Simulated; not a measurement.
# Na4Mg2Pb2, a composed functional: a self-consistent calculation at fixed positions

Program: an electronic-structure code (development build), plane waves with its own PAW datasets. The cell is strained, with displaced atoms. It was generated, and needn't be a real material.

## Input

Lengths are in Å, energies in eV and positions fractional. Keys for the starting density, mixing and convergence are left out.

```yaml
crystal:
  lattice:
    - [5.262515, -0.111132, 0.011161]
    - [-2.7275, 4.516682, 0.173093]
    - [0.022215, 0.410651, 10.257792]
  atoms:
    - { symbol: Na, position: [0.31881, 0.639682, 0.579229] }
    - { symbol: Na, position: [0.740775, 0.338083, 0.071052] }
    - { symbol: Na, position: [0.340816, 0.683467, 0.905964] }
    - { symbol: Na, position: [0.696285, 0.369375, 0.415062] }
    - { symbol: Mg, position: [0.951921, 0.033509, 0.255228] }
    - { symbol: Mg, position: [0.021022, 0.06761, 0.729846] }
    - { symbol: Pb, position: [0.293689, 0.663958, 0.25901] }
    - { symbol: Pb, position: [0.638691, 0.346671, 0.736994] }
kpoints:
  mp_grid: { grid: [4, 4, 2], shift: [0.5, 0.5, 0.5] }
magnetization:
  spin_polarized: false
scf:
  occupations: { method: fermi_dirac }
  lower_state_search: "off"
hamiltonian:
  pseudopotentials: { kind: paw }
  xc: { exchange: { rpbe: 0.37, b88: 0.63 }, correlation: lyp }
basis:
  ecutwfc: 420
```

## Result

- Free energy: -33662.0163 eV per cell, -4207.7520 eV per atom (its zero depends on the PAW datasets)
- Energy extrapolated to zero smearing: -33662.0064 eV per cell
- Valence electrons: 84
- k-points at the start of the run: 16
- Spin: not polarised

Electrons near each atom are the smooth valence density's integral over a sphere (radii in Å: Na 1.40, Mg 1.40, Pb 1.40). The spheres may overlap, only waves up to 11 Å⁻¹ are summed, and the values aren't ionic charges.

| Atom | Electrons |
|---|---|
| Na 1 | 8.29 |
| Na 2 | 8.25 |
| Na 3 | 8.24 |
| Na 4 | 8.28 |
| Mg 5 | 8.86 |
| Mg 6 | 8.86 |
| Pb 7 | 12.17 |
| Pb 8 | 12.17 |

Long-wave Fourier components of the smooth valence density, as its integral over the cell times exp(-iG·r), in electrons:

| h k l | d, Å | Re | Im |
|---|---|---|---|
| 0 0 1 | 10.233 | -3.42 | 0.70 |
| 0 0 2 | 5.117 | -23.1 | -0.71 |
| 1 -1 0 | 4.614 | -12.2 | 6.05 |
| 0 1 0 | 4.447 | -12.9 | -3.95 |
| 1 0 0 | 4.444 | -3.77 | 0.75 |
| 1 -1 -1 | 4.264 | -10.6 | -4.48 |
| 0 1 1 | 4.204 | 8.53 | -0.57 |
| 1 -1 1 | 4.152 | 2.93 | 6.48 |
| 1 0 1 | 4.146 | 0.24 | -4.41 |
| 1 0 -1 | 4.010 | 0.58 | 7.00 |
| 0 1 -1 | 3.964 | -3.83 | 1.04 |
| 0 1 2 | 3.498 | -17.1 | 2.23 |
| 1 -1 -2 | 3.489 | -14.2 | -2.59 |
| 1 0 2 | 3.434 | -9.64 | -1.21 |

This state isn't known to be the ground state.
